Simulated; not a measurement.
# K4H4O4, PBEsol: a self-consistent calculation at fixed positions

Program: an electronic-structure code (development build), plane waves with its own PAW datasets. The cell is strained, with displaced atoms. It was generated, and needn't be a real material.

## Input

Lengths are in Å, energies in eV and positions fractional. Keys for the starting density, mixing and convergence are left out.

```yaml
crystal:
  lattice:
    - [6.020163, -0.108078, 0.060483]
    - [-0.072174, 3.953187, 0.017498]
    - [-2.665767, 0.081324, 7.286136]
  atoms:
    - { symbol: K, position: [0.775007, 0.260179, 0.063074] }
    - { symbol: K, position: [0.740734, 0.74469, 0.438854] }
    - { symbol: K, position: [0.242254, 0.738156, 0.944112] }
    - { symbol: K, position: [0.266689, 0.247482, 0.557002] }
    - { symbol: H, position: [0.303458, 0.129222, 0.235439] }
    - { symbol: H, position: [0.200279, 0.639354, 0.255171] }
    - { symbol: H, position: [0.692817, 0.840831, 0.758331] }
    - { symbol: H, position: [0.81579, 0.358792, 0.738026] }
    - { symbol: O, position: [0.456245, 0.268213, 0.216788] }
    - { symbol: O, position: [0.059415, 0.771627, 0.294721] }
    - { symbol: O, position: [0.553778, 0.738145, 0.7883] }
    - { symbol: O, position: [0.947271, 0.239438, 0.718029] }
kpoints:
  mp_grid: { grid: [3, 5, 3], shift: [0.0, 0.5, 0.5] }
magnetization:
  spin_polarized: false
scf:
  occupations: { method: cold, width: 0.233 }
  lower_state_search: "off"
hamiltonian:
  pseudopotentials: { kind: paw }
  xc: pbesol
basis:
  ecutwfc: 420
```

## Result

- Free energy: -8375.3743 eV per cell, -697.9479 eV per atom (its zero depends on the PAW datasets)
- Energy extrapolated to zero smearing: -8375.3743 eV per cell
- Valence electrons: 64
- k-points at the start of the run: 23
- Spin: not polarised

Electrons near each atom are the smooth valence density's integral over a sphere (radii in Å: K 1.40, H 0.66, O 0.95). The spheres may overlap, only waves up to 11 Å⁻¹ are summed, and the values aren't ionic charges.

| Atom | Electrons |
|---|---|
| K 1 | 7.87 |
| K 2 | 7.88 |
| K 3 | 7.87 |
| K 4 | 7.87 |
| H 5 | 0.78 |
| H 6 | 0.73 |
| H 7 | 0.96 |
| H 8 | 1.01 |
| O 9 | 5.65 |
| O 10 | 5.62 |
| O 11 | 5.73 |
| O 12 | 5.74 |

Long-wave Fourier components of the smooth valence density, as its integral over the cell times exp(-iG·r), in electrons:

| h k l | d, Å | Re | Im |
|---|---|---|---|
| 0 0 1 | 7.312 | -0.17 | -0.42 |
| 1 0 0 | 5.672 | 0.14 | 0.03 |
| 1 0 -1 | 5.448 | -2.96 | 0.18 |
| 0 1 0 | 3.951 | -0.93 | 0.02 |
| 1 0 1 | 3.896 | -2.63 | 0.14 |
| 1 0 -2 | 3.684 | 0.18 | -0.84 |
| 0 0 2 | 3.656 | -3.24 | 0.76 |
| 0 1 1 | 3.490 | -1.05 | -0.16 |
| 0 1 -1 | 3.463 | -0.88 | 0.05 |
| 1 -1 0 | 3.290 | 0.84 | 0.12 |
| 1 -1 -1 | 3.256 | -0.73 | 1.49 |
| 1 1 0 | 3.196 | 1.49 | -0.82 |
| 1 1 -1 | 3.144 | 1.11 | 0.16 |
| 2 0 -1 | 3.004 | 0.58 | 0.28 |

This state isn't known to be the ground state.
